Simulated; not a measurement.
# SnH6K2O6Na4Zn2Si2S8, a composed functional: a self-consistent calculation at fixed positions

Program: an electronic-structure code (development build), plane waves with its own PAW datasets. The cell is a stack of two films. It was generated, and needn't be a real material.

## Input

Lengths are in Å, energies in eV and positions fractional. Keys for the starting density, mixing and convergence are left out.

```yaml
crystal:
  lattice:
    - [8.074952, 0.011427, 0.081056]
    - [-0.56463, 5.649912, 0.009702]
    - [0.096507, 0.026047, 9.709597]
  atoms:
    - { symbol: Sn, position: [0.799618, 0.39211, 0.239483] }
    - { symbol: H, position: [0.106893, 0.485233, 0.209652] }
    - { symbol: H, position: [0.815718, 0.755871, 0.104617] }
    - { symbol: H, position: [0.369926, 0.192288, 0.101002] }
    - { symbol: H, position: [0.493323, 0.299753, 0.277765] }
    - { symbol: H, position: [0.271049, 0.509427, 0.067356] }
    - { symbol: H, position: [0.726169, 0.063875, 0.060901] }
    - { symbol: K, position: [0.09056, 0.946267, 0.244875] }
    - { symbol: K, position: [0.510114, 0.815562, 0.241236] }
    - { symbol: O, position: [0.022704, 0.414597, 0.275582] }
    - { symbol: O, position: [0.852501, 0.629518, 0.07631] }
    - { symbol: O, position: [0.284383, 0.146766, 0.047194] }
    - { symbol: O, position: [0.564392, 0.335465, 0.214632] }
    - { symbol: O, position: [0.262807, 0.665629, 0.084692] }
    - { symbol: O, position: [0.816072, 0.094775, 0.122939] }
    - { symbol: Na, position: [0.015024, 0.584495, 0.435397] }
    - { symbol: Na, position: [0.502449, 0.213531, 0.736903] }
    - { symbol: Na, position: [0.778071, 0.061554, 0.426092] }
    - { symbol: Na, position: [0.26208, 0.711603, 0.753577] }
    - { symbol: Zn, position: [0.261281, 0.101569, 0.430687] }
    - { symbol: Zn, position: [0.764879, 0.727355, 0.738694] }
    - { symbol: Si, position: [0.510271, 0.58887, 0.449852] }
    - { symbol: Si, position: [0.008111, 0.198332, 0.744956] }
    - { symbol: S, position: [0.986706, 0.488356, 0.705424] }
    - { symbol: S, position: [0.462875, 0.315843, 0.395517] }
    - { symbol: S, position: [0.830459, 0.050651, 0.700165] }
    - { symbol: S, position: [0.308912, 0.724524, 0.390926] }
    - { symbol: S, position: [0.197674, 0.112043, 0.651951] }
    - { symbol: S, position: [0.68428, 0.678067, 0.348913] }
    - { symbol: S, position: [0.548164, 0.581337, 0.631992] }
    - { symbol: S, position: [0.055075, 0.212301, 0.92279] }
kpoints:
  mp_grid: { grid: [3, 3, 2], shift: [0.0, 0.0, 0.5] }
magnetization:
  spin_polarized: false
scf:
  occupations: { method: fermi_dirac, width: 0.0186 }
  lower_state_search: "off"
hamiltonian:
  pseudopotentials: { kind: paw }
  xc: { exchange: r2scan, correlation: pbe }
basis:
  ecutwfc: 500
```

## Result

- Free energy: -33731.2696 eV per cell, -1088.1055 eV per atom (its zero depends on the PAW datasets)
- Energy extrapolated to zero smearing: -33731.2633 eV per cell
- Valence electrons: 190
- k-points at the start of the run: 9
- Spin: not polarised

Electrons near each atom are the smooth valence density's integral over a sphere (radii in Å: Sn 1.40, H 0.66, K 1.40, O 0.95, Na 1.40, Zn 1.40, Si 1.40, S 1.32). The spheres may overlap, only waves up to 11 Å⁻¹ are summed, and the values aren't ionic charges.

| Atom | Electrons |
|---|---|
| Sn 1 | 13.30 |
| H 2 | 1.00 |
| H 3 | 1.46 |
| H 4 | 1.30 |
| H 5 | 1.87 |
| H 6 | 1.23 |
| H 7 | 1.09 |
| K 8 | 8.00 |
| K 9 | 8.87 |
| O 10 | 6.07 |
| O 11 | 5.97 |
| O 12 | 5.86 |
| O 13 | 6.19 |
| O 14 | 5.83 |
| O 15 | 5.90 |
| Na 16 | 9.02 |
| Na 17 | 8.40 |
| Na 18 | 8.54 |
| Na 19 | 8.34 |
| Zn 20 | 12.05 |
| Zn 21 | 11.96 |
| Si 22 | 7.02 |
| Si 23 | 7.19 |
| S 24 | 6.01 |
| S 25 | 7.04 |
| S 26 | 6.38 |
| S 27 | 6.01 |
| S 28 | 5.85 |
| S 29 | 6.61 |
| S 30 | 6.02 |
| S 31 | 5.73 |

Long-wave Fourier components of the smooth valence density, as its integral over the cell times exp(-iG·r), in electrons:

| h k l | d, Å | Re | Im |
|---|---|---|---|
| 0 0 1 | 9.708 | -22.3 | -27.0 |
| 1 0 0 | 8.035 | 8.06 | 5.02 |
| 1 0 1 | 6.253 | 12.4 | 2.16 |
| 1 0 -1 | 6.129 | 2.17 | 0.59 |
| 0 1 0 | 5.651 | -5.03 | -4.04 |
| 0 1 1 | 4.895 | -7.35 | 3.89 |
| 0 1 -1 | 4.872 | 6.61 | -7.19 |
| 0 0 2 | 4.854 | -39.0 | -2.80 |
| 1 -1 0 | 4.851 | -0.60 | -10.9 |
| 1 1 0 | 4.422 | -3.85 | -11.5 |
| 1 -1 1 | 4.353 | -9.15 | 18.4 |
| 1 -1 -1 | 4.326 | 3.24 | -10.7 |
| 1 0 2 | 4.193 | 11.6 | -19.8 |
| 1 0 -2 | 4.118 | -5.35 | -22.2 |

This state isn't known to be the ground state.
